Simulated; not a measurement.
# Cu2CaS2, PBEsol: a self-consistent calculation at fixed positions

Program: an electronic-structure code (development build), plane waves with its own PAW datasets. The cell matches entry 4001658 of the Crystallography Open Database, at 0.991 times its volume per atom.

## Input

Lengths are in Å, energies in eV and positions fractional. Keys for the starting density, mixing and convergence are left out.

```yaml
crystal:
  lattice:
    - [3.92843027, 0.0, 0.0]
    - [-1.96421513, 3.40212032, 0.0]
    - [0.0, 0.0, 6.50384534]
  atoms:
    - { symbol: Cu, position: [0.3333, 0.6667, 0.37649] }
    - { symbol: Cu, position: [0.6667, 0.3333, 0.62351] }
    - { symbol: Ca, position: [0.0, 0.0, 0.0] }
    - { symbol: S, position: [0.3333, 0.6667, 0.7463] }
    - { symbol: S, position: [0.6667, 0.3333, 0.2537] }
kpoints:
  mp_grid: { grid: [5, 5, 3], shift: [0.0, 0.0, 0.0] }
magnetization:
  spin_polarized: false
scf:
  occupations: { method: fermi_dirac, width: 0.0115 }
  lower_state_search: "off"
hamiltonian:
  pseudopotentials: { kind: paw }
  xc: pbesol
basis:
  ecutwfc: 420
```

## Result

- Free energy: -16745.9249 eV per cell, -3349.1850 eV per atom (its zero depends on the PAW datasets)
- Energy extrapolated to zero smearing: -16745.9249 eV per cell
- Valence electrons: 60
- k-points at the start of the run: 24
- Spin: not polarised

Electrons near each atom are the smooth valence density's integral over a sphere (radii in Å: Cu 1.40, Ca 1.40, S 1.32). The spheres may overlap, only waves up to 11 Å⁻¹ are summed, and the values aren't ionic charges.

| Atom | Electrons |
|---|---|
| Cu 1 | 18.62 |
| Cu 2 | 18.62 |
| Ca 3 | 8.52 |
| S 4 | 5.46 |
| S 5 | 5.46 |

Long-wave Fourier components of the smooth valence density, as its integral over the cell times exp(-iG·r), in electrons:

| h k l | d, Å | Re | Im |
|---|---|---|---|
| 0 0 1 | 6.504 | -17.1 | 0.00 |
| 1 -1 0 | 3.402 | -12.3 | 0.00 |
| 1 0 0 | 3.402 | -12.3 | 0.00 |
| 0 1 0 | 3.402 | -12.3 | 0.00 |
| 0 0 2 | 3.252 | 0.57 | 0.00 |
| 1 -1 1 | 3.015 | 29.2 | 0.00 |
| 1 -1 -1 | 3.015 | 2.94 | 0.00 |
| 1 0 1 | 3.015 | 2.93 | 0.00 |
| 1 0 -1 | 3.015 | 29.2 | 0.00 |
| 0 1 1 | 3.015 | 29.2 | 0.00 |
| 0 1 -1 | 3.015 | 2.93 | 0.00 |
| 1 -1 2 | 2.351 | -16.4 | 0.00 |
| 1 -1 -2 | 2.351 | 27.8 | 0.00 |
| 1 0 2 | 2.351 | 27.8 | 0.00 |

This state isn't known to be the ground state.
